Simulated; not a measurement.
# K4HgP2, r2SCAN: a self-consistent calculation at fixed positions

Program: an electronic-structure code (development build), plane waves with its own PAW datasets. The cell is a slab in vacuum. It was generated, and needn't be a real material.

## Input

Lengths are in Å, energies in eV and positions fractional. Keys for the starting density, mixing and convergence are left out.

```yaml
crystal:
  lattice:
    - [5.728187, 0.0, 0.0]
    - [-3.964423, -9.111526, 0.0]
    - [0.0, 0.0, 13.349937]
  atoms:
    - { symbol: K, position: [0.471538, 0.163976, 0.028142] }
    - { symbol: K, position: [0.734349, 0.822219, 0.103986] }
    - { symbol: Hg, position: [0.337466, 0.942849, 0.253578] }
    - { symbol: P, position: [0.462618, 0.212745, 0.283297] }
    - { symbol: P, position: [0.189784, 0.691864, 0.213524] }
    - { symbol: K, position: [0.634886, 0.5606, 0.324293] }
    - { symbol: K, position: [0.019212, 0.331525, 0.169556] }
kpoints:
  mp_grid: { grid: [4, 2, 1], shift: [0.5, 0.0, 0.0] }
magnetization:
  spin_polarized: false
scf:
  occupations: { method: fermi_dirac }
  lower_state_search: "off"
hamiltonian:
  pseudopotentials: { kind: paw }
  xc: r2scan
basis:
  ecutwfc: 500
```

## Result

- Free energy: -21516.3003 eV per cell, -3073.7572 eV per atom (its zero depends on the PAW datasets)
- Energy extrapolated to zero smearing: -21516.2123 eV per cell
- Valence electrons: 66
- k-points at the start of the run: 4
- Spin: not polarised

Electrons near each atom are the smooth valence density's integral over a sphere (radii in Å: K 1.40, Hg 1.40, P 1.39). The spheres may overlap, only waves up to 11 Å⁻¹ are summed, and the values aren't ionic charges.

| Atom | Electrons |
|---|---|
| K 1 | 7.81 |
| K 2 | 7.81 |
| Hg 3 | 18.69 |
| P 4 | 4.20 |
| P 5 | 4.37 |
| K 6 | 7.81 |
| K 7 | 7.82 |

Long-wave Fourier components of the smooth valence density, as its integral over the cell times exp(-iG·r), in electrons:

| h k l | d, Å | Re | Im |
|---|---|---|---|
| 0 0 1 | 13.350 | 15.0 | -51.2 |
| 0 1 0 | 9.111 | 13.3 | 2.69 |
| 0 1 1 | 7.526 | 13.0 | -13.3 |
| 0 1 -1 | 7.526 | 1.02 | 5.83 |
| 0 0 2 | 6.675 | -25.5 | -9.89 |
| 1 -1 0 | 5.624 | -10.5 | -14.2 |
| 0 1 2 | 5.385 | -5.76 | -13.0 |
| 0 1 -2 | 5.385 | -4.99 | -3.18 |
| 1 0 0 | 5.253 | -16.3 | -8.85 |
| 1 -1 1 | 5.183 | -12.6 | 12.6 |
| 1 -1 -1 | 5.183 | 7.82 | -8.59 |
| 1 0 1 | 4.888 | -11.0 | 11.6 |
| 1 0 -1 | 4.888 | 9.84 | -9.32 |
| 0 2 0 | 4.556 | 0.42 | 7.01 |

This state isn't known to be the ground state.
